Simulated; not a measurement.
# Fe2Cr4O8, PBE: a self-consistent calculation at fixed positions

Program: an electronic-structure code (development build), plane waves with its own PAW datasets. The cell is disordered. It was generated, and needn't be a real material.

## Input

Lengths are in Å, energies in eV and positions fractional. Keys for the starting density, mixing and convergence are left out.

```yaml
crystal:
  lattice:
    - [5.747001, -0.599653, -0.726068]
    - [-0.654467, 5.371174, -0.79039]
    - [-0.182758, -0.427154, 4.516876]
  atoms:
    - { symbol: Fe, position: [0.271505, 0.019641, 0.213443] }
    - { symbol: Fe, position: [0.996882, 0.387597, 0.431673] }
    - { symbol: Cr, position: [0.760323, 0.968274, 0.037581] }
    - { symbol: Cr, position: [0.341043, 0.787211, 0.677278] }
    - { symbol: Cr, position: [0.850313, 0.511408, 0.936582] }
    - { symbol: Cr, position: [0.710333, 0.688703, 0.455763] }
    - { symbol: O, position: [0.517073, 0.339985, 0.533135] }
    - { symbol: O, position: [0.275695, 0.377187, 0.7763] }
    - { symbol: O, position: [0.51618, 0.605604, 0.989448] }
    - { symbol: O, position: [0.773071, 0.108799, 0.606284] }
    - { symbol: O, position: [0.997504, 0.008584, 0.46445] }
    - { symbol: O, position: [0.2141, 0.623226, 0.189158] }
    - { symbol: O, position: [0.556145, 0.175715, 0.797505] }
    - { symbol: O, position: [0.031731, 0.90805, 0.784208] }
kpoints:
  mp_grid: { grid: [3, 4, 4], shift: [0.5, 0.5, 0.0] }
magnetization:
  spin_polarized: false
scf:
  occupations: { method: fermi_dirac }
  lower_state_search: "off"
hamiltonian:
  pseudopotentials: { kind: paw }
  xc: pbe
basis:
  ecutwfc: 420
```

## Result

- Free energy: -26984.8646 eV per cell, -1927.4903 eV per atom (its zero depends on the PAW datasets)
- Energy extrapolated to zero smearing: -26984.5475 eV per cell
- Valence electrons: 136
- k-points at the start of the run: 24
- Spin: not polarised

Electrons near each atom are the smooth valence density's integral over a sphere (radii in Å: Fe 1.40, Cr 1.40, O 0.95). The spheres may overlap, only waves up to 11 Å⁻¹ are summed, and the values aren't ionic charges.

| Atom | Electrons |
|---|---|
| Fe 1 | 15.61 |
| Fe 2 | 15.86 |
| Cr 3 | 13.61 |
| Cr 4 | 13.49 |
| Cr 5 | 13.47 |
| Cr 6 | 13.62 |
| O 7 | 5.54 |
| O 8 | 5.45 |
| O 9 | 5.58 |
| O 10 | 5.61 |
| O 11 | 5.66 |
| O 12 | 5.53 |
| O 13 | 5.59 |
| O 14 | 5.62 |

Long-wave Fourier components of the smooth valence density, as its integral over the cell times exp(-iG·r), in electrons:

| h k l | d, Å | Re | Im |
|---|---|---|---|
| 1 0 0 | 5.577 | 6.69 | 6.41 |
| 0 1 0 | 5.156 | 2.82 | 8.37 |
| 1 -1 0 | 4.359 | -4.23 | 0.23 |
| 0 0 1 | 4.319 | -7.06 | 3.62 |
| 0 1 -1 | 3.866 | 6.46 | 10.7 |
| 1 0 -1 | 3.827 | -0.28 | 12.3 |
| 1 1 0 | 3.392 | -3.53 | -13.4 |
| 1 1 -1 | 3.183 | 12.4 | -2.51 |
| 1 -1 1 | 3.172 | -3.25 | -9.27 |
| 1 0 1 | 3.112 | -10.7 | -5.81 |
| 1 -1 -1 | 2.973 | 1.38 | -1.26 |
| 0 1 1 | 2.941 | 4.29 | 0.61 |
| 2 0 0 | 2.788 | -15.1 | 11.6 |
| 2 -1 0 | 2.753 | -13.7 | 16.3 |

This state isn't known to be the ground state.
